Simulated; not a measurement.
# Mn2Se2, r2SCAN +U: a self-consistent calculation at fixed positions

Program: an electronic-structure code (development build), plane waves with its own PAW datasets. The cell matches entry 1010117 of the Crystallography Open Database, at 1.035 times its volume per atom.

## Input

Lengths are in Å, energies in eV and positions fractional. Keys for the starting density, mixing and convergence are left out.

```yaml
crystal:
  lattice:
    - [0.0, 2.94314297, 2.94314297]
    - [5.88628594, 0.0, 5.88628594]
    - [2.94314297, 2.94314297, 0.0]
  atoms:
    - { symbol: Mn, position: [0.0, 0.0, 0.0], spin: 4.5 }
    - { symbol: Mn, position: [0.0, 0.5, 0.0], spin: -4.5 }
    - { symbol: Se, position: [0.25, 0.125, 0.25] }
    - { symbol: Se, position: [0.25, 0.625, 0.25] }
kpoints:
  mp_grid: { grid: [5, 3, 5], shift: [0.5, 0.0, 0.5] }
magnetization:
  spin_polarized: true
scf:
  occupations: { method: fermi_dirac, width: 0.0219 }
  lower_state_search: "off"
hamiltonian:
  pseudopotentials: { kind: paw }
  xc: r2scan
  hubbard:
    projectors: all-electron-ortho-atomic
    sites: [{ species: Mn, l: d, u_eff: 4.7 }]
basis:
  ecutwfc: 500
```

## Result

- Free energy: -18766.5587 eV per cell, -4691.6397 eV per atom (its zero depends on the PAW datasets)
- Energy extrapolated to zero smearing: -18766.5587 eV per cell
- Valence electrons: 62
- k-points at the start of the run: 24
- Spin: collinear
- Total spin moment of the cell: about 0.0 μB

Electrons near each atom are the smooth valence density's integral over a sphere (radii in Å: Mn 1.40, Se 1.40). The spheres may overlap, only waves up to 11 Å⁻¹ are summed, and the values aren't ionic charges. The spin moments are the program's own, from other spheres that don't overlap.

| Atom | Electrons | Spin moment, μB |
|---|---|---|
| Mn 1 | 13.96 | 4.50 |
| Mn 2 | 13.96 | -4.50 |
| Se 3 | 15.26 | 0.00 |
| Se 4 | 15.26 | 0.00 |

Long-wave Fourier components of the smooth valence density, as its integral over the cell times exp(-iG·r), in electrons:

| h k l | d, Å | Re | Im |
|---|---|---|---|
| 0 2 0 | 3.398 | 21.9 | -23.7 |
| 1 0 0 | 3.398 | 21.9 | -23.7 |
| 0 0 1 | 3.398 | 21.9 | -23.7 |
| 1 2 1 | 3.398 | 21.9 | 23.7 |
| 0 2 1 | 2.943 | -1.26 | 0.00 |
| 1 0 1 | 2.943 | -1.25 | 0.00 |
| 1 2 0 | 2.943 | -1.26 | 0.00 |
| 1 -2 0 | 2.081 | 31.9 | 0.00 |
| 0 2 -1 | 2.081 | 31.9 | 0.00 |
| 1 0 -1 | 2.081 | 31.9 | 0.00 |
| 1 4 1 | 2.081 | 31.9 | 0.00 |
| 2 2 1 | 2.081 | 31.9 | 0.00 |
| 1 2 2 | 2.081 | 31.9 | 0.00 |
| 1 2 -1 | 1.775 | 13.3 | -13.6 |

This state isn't known to be the ground state.
